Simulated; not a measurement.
# Mn3O8Ca2, a composed functional: a self-consistent calculation at fixed positions

Program: an electronic-structure code (development build), plane waves with its own PAW datasets. The cell is strained, with displaced atoms. It was generated, and needn't be a real material.

## Input

Lengths are in Å, energies in eV and positions fractional. Keys for the starting density, mixing and convergence are left out.

```yaml
crystal:
  lattice:
    - [0.041265, 5.835904, -0.077796]
    - [5.457553, -2.879113, 0.043986]
    - [1.655332, 0.073619, -4.738779]
  atoms:
    - { symbol: Mn, position: [0.27141, 0.997269, 0.020332] }
    - { symbol: Mn, position: [0.743047, 0.99767, 0.01415] }
    - { symbol: O, position: [0.609379, 0.223443, 0.054078] }
    - { symbol: O, position: [0.393802, 0.794164, 0.959229] }
    - { symbol: Ca, position: [0.72729, 0.454158, 0.345027] }
    - { symbol: Ca, position: [0.247771, 0.541033, 0.66458] }
    - { symbol: Mn, position: [0.000897, 0.003145, 0.502711] }
    - { symbol: O, position: [0.298464, 0.169609, 0.609968] }
    - { symbol: O, position: [0.11428, 0.790994, 0.37024] }
    - { symbol: O, position: [0.674215, 0.794913, 0.403706] }
    - { symbol: O, position: [0.890218, 0.190454, 0.622197] }
    - { symbol: O, position: [0.11253, 0.206857, 0.11098] }
    - { symbol: O, position: [0.908179, 0.794454, 0.899567] }
kpoints:
  mp_grid: { grid: [4, 4, 4], shift: [0.0, 0.5, 0.0] }
magnetization:
  spin_polarized: false
scf:
  occupations: { method: fermi_dirac }
  lower_state_search: "off"
hamiltonian:
  pseudopotentials: { kind: paw }
  xc: { exchange: rpbe, correlation: lda }
basis:
  ecutwfc: 420
```

## Result

- Free energy: -20096.9815 eV per cell, -1545.9217 eV per atom (its zero depends on the PAW datasets)
- Energy extrapolated to zero smearing: -20096.7157 eV per cell
- Valence electrons: 113
- k-points at the start of the run: 32
- Spin: not polarised

Electrons near each atom are the smooth valence density's integral over a sphere (radii in Å: Mn 1.40, O 0.95, Ca 1.40). The spheres may overlap, only waves up to 11 Å⁻¹ are summed, and the values aren't ionic charges.

| Atom | Electrons |
|---|---|
| Mn 1 | 15.97 |
| Mn 2 | 15.37 |
| O 3 | 5.70 |
| O 4 | 5.72 |
| Ca 5 | 8.63 |
| Ca 6 | 8.60 |
| Mn 7 | 16.31 |
| O 8 | 5.77 |
| O 9 | 5.82 |
| O 10 | 5.74 |
| O 11 | 5.80 |
| O 12 | 5.71 |
| O 13 | 5.68 |

Long-wave Fourier components of the smooth valence density, as its integral over the cell times exp(-iG·r), in electrons:

| h k l | d, Å | Re | Im |
|---|---|---|---|
| 0 1 0 | 5.173 | 36.6 | 0.47 |
| 1 0 0 | 5.092 | 13.9 | -0.96 |
| 1 -1 0 | 5.072 | 11.0 | -0.68 |
| 0 0 1 | 4.739 | 6.92 | -2.80 |
| 0 1 1 | 4.261 | 18.8 | -1.05 |
| 1 0 1 | 3.841 | -6.69 | 1.56 |
| 1 -1 -1 | 3.729 | -4.53 | -0.91 |
| 1 -1 1 | 3.246 | -26.0 | -0.48 |
| 1 0 -1 | 3.188 | -24.0 | -2.09 |
| 0 1 -1 | 3.033 | 14.6 | 1.60 |
| 1 1 0 | 2.975 | 11.6 | -1.34 |
| 1 -2 0 | 2.963 | 13.3 | 1.38 |
| 1 1 1 | 2.944 | -19.6 | 1.17 |
| 2 -1 0 | 2.917 | 2.85 | 3.15 |

This state isn't known to be the ground state.
